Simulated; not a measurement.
# I2Ba2H2, r2SCAN0: a self-consistent calculation at fixed positions

Program: an electronic-structure code (development build), plane waves with its own PAW datasets. The cell is strained, with displaced atoms. It was generated, and needn't be a real material.

## Input

Lengths are in Å, energies in eV and positions fractional. Keys for the starting density, mixing and convergence are left out.

```yaml
crystal:
  lattice:
    - [4.782369, -0.038935, -0.012435]
    - [-0.038935, 4.815162, -0.006925]
    - [-0.020441, -0.011384, 7.80642]
  atoms:
    - { symbol: I, position: [0.200676, 0.236233, 0.661915] }
    - { symbol: I, position: [0.713472, 0.797607, 0.342136] }
    - { symbol: Ba, position: [0.22247, 0.281784, 0.194453] }
    - { symbol: Ba, position: [0.679264, 0.760811, 0.82817] }
    - { symbol: H, position: [0.789588, 0.286636, 0.949621] }
    - { symbol: H, position: [0.213713, 0.725382, 0.970007] }
kpoints:
  mp_grid: { grid: [2, 2, 1], shift: [0, 0, 0] }
magnetization:
  spin_polarized: false
scf:
  occupations: { method: fermi_dirac }
hamiltonian:
  pseudopotentials: { kind: paw }
  xc: r2scan0
basis:
  ecutwfc: 500
```

## Result

The hybrid ran on the mesh above. Its free energy and density were then corrected to a 4×4×3 mesh, by adding the change that an r2SCAN run showed between the two meshes.

- Free energy: -27025.9448 eV per cell, -4504.3241 eV per atom (its zero depends on the PAW datasets)
- Valence electrons: 56
- k-points at the start of the run: 4
- Spin: not polarised

Electrons near each atom are the smooth valence density's integral over a sphere (radii in Å: I 1.40, Ba 1.40, H 0.66). The spheres may overlap, only waves up to 11 Å⁻¹ are summed, and the values aren't ionic charges.

| Atom | Electrons |
|---|---|
| I 1 | 15.16 |
| I 2 | 15.16 |
| Ba 3 | 7.28 |
| Ba 4 | 7.32 |
| H 5 | 0.63 |
| H 6 | 0.64 |

Long-wave Fourier components of the smooth valence density, as its integral over the cell times exp(-iG·r), in electrons:

| h k l | d, Å | Re | Im |
|---|---|---|---|
| 0 0 1 | 7.806 | -8.08 | 0.35 |
| 0 1 0 | 4.815 | 4.02 | -0.43 |
| 1 0 0 | 4.782 | -0.04 | -0.22 |
| 0 1 -1 | 4.103 | -14.7 | 1.82 |
| 0 1 1 | 4.093 | 8.30 | -0.16 |
| 1 0 -1 | 4.087 | -12.1 | -2.86 |
| 1 0 1 | 4.068 | 10.6 | 3.04 |
| 0 0 2 | 3.903 | -15.3 | 2.12 |
| 1 -1 0 | 3.421 | 26.4 | 11.7 |
| 1 1 0 | 3.366 | -27.6 | -4.98 |
| 1 -1 -1 | 3.135 | -11.5 | -3.17 |
| 1 -1 1 | 3.131 | -7.23 | -2.53 |
| 1 1 -1 | 3.097 | 4.14 | -0.25 |
| 1 1 1 | 3.084 | 14.7 | 2.38 |

This state isn't known to be the ground state.
